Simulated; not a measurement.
# I2NC5H3, a composed functional: a self-consistent calculation at fixed positions

Program: an electronic-structure code (development build), plane waves with its own PAW datasets. The cell is strained, with displaced atoms. It was generated, and needn't be a real material.

## Input

Lengths are in Å, energies in eV and positions fractional. Keys for the starting density, mixing and convergence are left out.

```yaml
crystal:
  lattice:
    - [-3.467903, 0.001755, 3.157364]
    - [3.44444, -0.03132, 3.131599]
    - [-0.053078, 8.637841, 3.103895]
  atoms:
    - { symbol: I, position: [0.027218, 0.029469, 0.656532] }
    - { symbol: I, position: [0.672748, 0.693795, 0.339378] }
    - { symbol: "N", position: [0.783502, 0.794426, 0.999859] }
    - { symbol: C, position: [0.747403, 0.734283, 0.872194] }
    - { symbol: C, position: [0.600201, 0.619493, 0.132111] }
    - { symbol: C, position: [0.524867, 0.533881, 0.864909] }
    - { symbol: C, position: [0.374686, 0.377127, 0.156892] }
    - { symbol: H, position: [0.501525, 0.488, 0.748961] }
    - { symbol: H, position: [0.261416, 0.243019, 0.259148] }
    - { symbol: C, position: [0.332505, 0.34847, 0.994332] }
    - { symbol: H, position: [0.170244, 0.165893, 0.994241] }
kpoints:
  mp_grid: { grid: [4, 4, 2], shift: [0.0, 0.0, 0.5] }
magnetization:
  spin_polarized: false
scf:
  occupations: { method: fermi_dirac }
  lower_state_search: "off"
hamiltonian:
  pseudopotentials: { kind: paw }
  xc: { exchange: slater, correlation: pbe }
basis:
  ecutwfc: 420
```

## Result

- Free energy: -16188.2784 eV per cell, -1471.6617 eV per atom (its zero depends on the PAW datasets)
- Energy extrapolated to zero smearing: -16188.2784 eV per cell
- Valence electrons: 62
- k-points at the start of the run: 16
- Spin: not polarised

Electrons near each atom are the smooth valence density's integral over a sphere (radii in Å: I 1.40, N 1.02, C 1.06, H 0.66). The spheres may overlap, only waves up to 11 Å⁻¹ are summed, and the values aren't ionic charges.

| Atom | Electrons |
|---|---|
| I 1 | 15.05 |
| I 2 | 15.12 |
| N 3 | 5.47 |
| C 4 | 4.70 |
| C 5 | 4.53 |
| C 6 | 4.71 |
| C 7 | 4.43 |
| H 8 | 0.76 |
| H 9 | 0.95 |
| C 10 | 4.39 |
| H 11 | 0.83 |

Long-wave Fourier components of the smooth valence density, as its integral over the cell times exp(-iG·r), in electrons:

| h k l | d, Å | Re | Im |
|---|---|---|---|
| 0 0 1 | 8.652 | 1.79 | -0.43 |
| 1 0 0 | 4.508 | -2.03 | 12.4 |
| 1 0 1 | 4.507 | -1.08 | 14.6 |
| 0 1 0 | 4.492 | -0.37 | 13.4 |
| 0 1 1 | 4.462 | -0.97 | 13.0 |
| 0 0 2 | 4.326 | -6.18 | 0.31 |
| 0 1 -1 | 3.636 | -16.6 | -14.5 |
| 1 0 -1 | 3.630 | -15.1 | -16.1 |
| 1 0 2 | 3.628 | -14.3 | -16.2 |
| 0 1 2 | 3.589 | -15.4 | -15.3 |
| 1 -1 0 | 3.456 | 40.7 | 2.28 |
| 1 -1 1 | 3.220 | 2.66 | -0.38 |
| 1 -1 -1 | 3.199 | 0.04 | 0.01 |
| 1 1 1 | 3.144 | -8.16 | 23.4 |

This state isn't known to be the ground state.
